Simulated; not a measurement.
# NCd4As3, a composed functional: a self-consistent calculation at fixed positions

Program: an electronic-structure code (development build), plane waves with its own PAW datasets. The cell is a known structure type with other elements put in, at an estimated volume, with no exact symmetry. It was generated, and needn't be a real material.

## Input

Lengths are in Å, energies in eV and positions fractional. Keys for the starting density, mixing and convergence are left out.

```yaml
crystal:
  lattice:
    - [4.07923823, 0.0181703, 0.02772769]
    - [-2.02388259, 3.65176792, -0.01262842]
    - [-1.95807058, 1.21512433, 11.36118541]
  atoms:
    - { symbol: "N", position: [0.521127, 0.48331, 0.495989] }
    - { symbol: Cd, position: [0.139189, 0.948114, 0.254542] }
    - { symbol: Cd, position: [0.982254, 0.114448, 0.748719] }
    - { symbol: Cd, position: [0.272177, 0.696638, 0.91211] }
    - { symbol: Cd, position: [0.695898, 0.278793, 0.096297] }
    - { symbol: As, position: [0.225472, 0.802903, 0.692342] }
    - { symbol: As, position: [0.811827, 0.254696, 0.31222] }
    - { symbol: As, position: [0.042294, 0.045687, 0.998502] }
kpoints:
  mp_grid: { grid: [5, 5, 2], shift: [0.0, 0.5, 0.5] }
magnetization:
  spin_polarized: false
scf:
  occupations: { method: gaussian, width: 0.0106 }
  lower_state_search: "off"
hamiltonian:
  pseudopotentials: { kind: paw }
  xc: { exchange: { rpw86: 0.82, slater: 0.18 }, correlation: lyp }
basis:
  ecutwfc: 420
```

## Result

- Free energy: -47980.3733 eV per cell, -5997.5467 eV per atom (its zero depends on the PAW datasets)
- Energy extrapolated to zero smearing: -47980.3729 eV per cell
- Valence electrons: 130
- k-points at the start of the run: 25
- Spin: not polarised

Electrons near each atom are the smooth valence density's integral over a sphere (radii in Å: N 1.02, Cd 1.40, As 1.40). The spheres may overlap, only waves up to 11 Å⁻¹ are summed, and the values aren't ionic charges.

| Atom | Electrons |
|---|---|
| N 1 | 4.12 |
| Cd 2 | 19.05 |
| Cd 3 | 19.14 |
| Cd 4 | 19.10 |
| Cd 5 | 19.09 |
| As 6 | 14.32 |
| As 7 | 14.20 |
| As 8 | 14.49 |

Long-wave Fourier components of the smooth valence density, as its integral over the cell times exp(-iG·r), in electrons:

| h k l | d, Å | Re | Im |
|---|---|---|---|
| 0 0 1 | 11.374 | 30.5 | -0.68 |
| 0 0 2 | 5.687 | -22.5 | 0.99 |
| 0 0 3 | 3.791 | 24.9 | -0.50 |
| 0 1 0 | 3.640 | 28.4 | -9.87 |
| 0 1 1 | 3.580 | -14.9 | -2.47 |
| 1 0 0 | 3.562 | 30.3 | -13.6 |
| 1 -1 -1 | 3.527 | 17.0 | -4.02 |
| 1 0 -1 | 3.492 | -16.3 | -8.94 |
| 1 -1 0 | 3.484 | -16.0 | -5.36 |
| 0 1 -1 | 3.363 | 26.8 | -2.32 |
| 1 0 1 | 3.313 | 27.5 | 0.67 |
| 1 -1 -2 | 3.264 | 20.8 | 3.68 |
| 0 1 2 | 3.227 | -33.7 | -1.14 |
| 1 -1 1 | 3.164 | -29.2 | 6.49 |

This state isn't known to be the ground state.
